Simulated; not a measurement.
# Ru2As4, LDA: a self-consistent calculation at fixed positions

Program: an electronic-structure code (development build), plane waves with its own PAW datasets. The cell matches entry 9009914 of the Crystallography Open Database, at 1.047 times its volume per atom.

## Input

Lengths are in Å, energies in eV and positions fractional. Keys for the starting density, mixing and convergence are left out.

```yaml
crystal:
  lattice:
    - [5.51189584, 0.0, 0.0]
    - [0.0, 6.27908707, 0.0]
    - [0.0, 0.0, 3.01443704]
  atoms:
    - { symbol: Ru, position: [0.0, 0.0, 0.0] }
    - { symbol: Ru, position: [0.5, 0.5, 0.5] }
    - { symbol: As, position: [0.17, 0.3666, 0.0] }
    - { symbol: As, position: [0.83, 0.6334, 0.0] }
    - { symbol: As, position: [0.67, 0.1334, 0.5] }
    - { symbol: As, position: [0.33, 0.8666, 0.5] }
kpoints:
  mp_grid: { grid: [3, 3, 6], shift: [0.0, 0.0, 0.0] }
magnetization:
  spin_polarized: false
scf:
  occupations: { method: fermi_dirac }
  lower_state_search: "off"
hamiltonian:
  pseudopotentials: { kind: paw }
  xc: lda
basis:
  ecutwfc: 420
```

## Result

- Free energy: -30613.5897 eV per cell, -5102.2649 eV per atom (its zero depends on the PAW datasets)
- Energy extrapolated to zero smearing: -30613.5831 eV per cell
- Valence electrons: 92
- k-points at the start of the run: 16
- Spin: not polarised

Electrons near each atom are the smooth valence density's integral over a sphere (radii in Å: Ru 1.40, As 1.40). The spheres may overlap, only waves up to 11 Å⁻¹ are summed, and the values aren't ionic charges.

| Atom | Electrons |
|---|---|
| Ru 1 | 15.35 |
| Ru 2 | 15.35 |
| As 3 | 14.21 |
| As 4 | 14.21 |
| As 5 | 14.21 |
| As 6 | 14.21 |

Long-wave Fourier components of the smooth valence density, as its integral over the cell times exp(-iG·r), in electrons:

| h k l | d, Å | Re | Im |
|---|---|---|---|
| 1 1 0 | 4.142 | 8.95 | 0.00 |
| 1 -1 0 | 4.142 | 8.95 | 0.00 |
| 0 2 0 | 3.139 | 15.6 | 0.00 |
| 2 0 0 | 2.756 | -2.57 | 0.00 |
| 1 2 0 | 2.728 | 32.6 | 0.00 |
| 1 -2 0 | 2.728 | -32.6 | 0.00 |
| 0 1 1 | 2.717 | -7.53 | 0.00 |
| 0 1 -1 | 2.717 | -7.53 | 0.00 |
| 1 0 1 | 2.645 | 34.8 | 0.00 |
| 1 0 -1 | 2.645 | 34.8 | 0.00 |
| 2 1 0 | 2.524 | -22.2 | 0.00 |
| 2 -1 0 | 2.524 | 22.2 | 0.00 |
| 1 1 1 | 2.437 | -22.4 | 0.00 |
| 1 1 -1 | 2.437 | -22.4 | 0.00 |

This state isn't known to be the ground state.
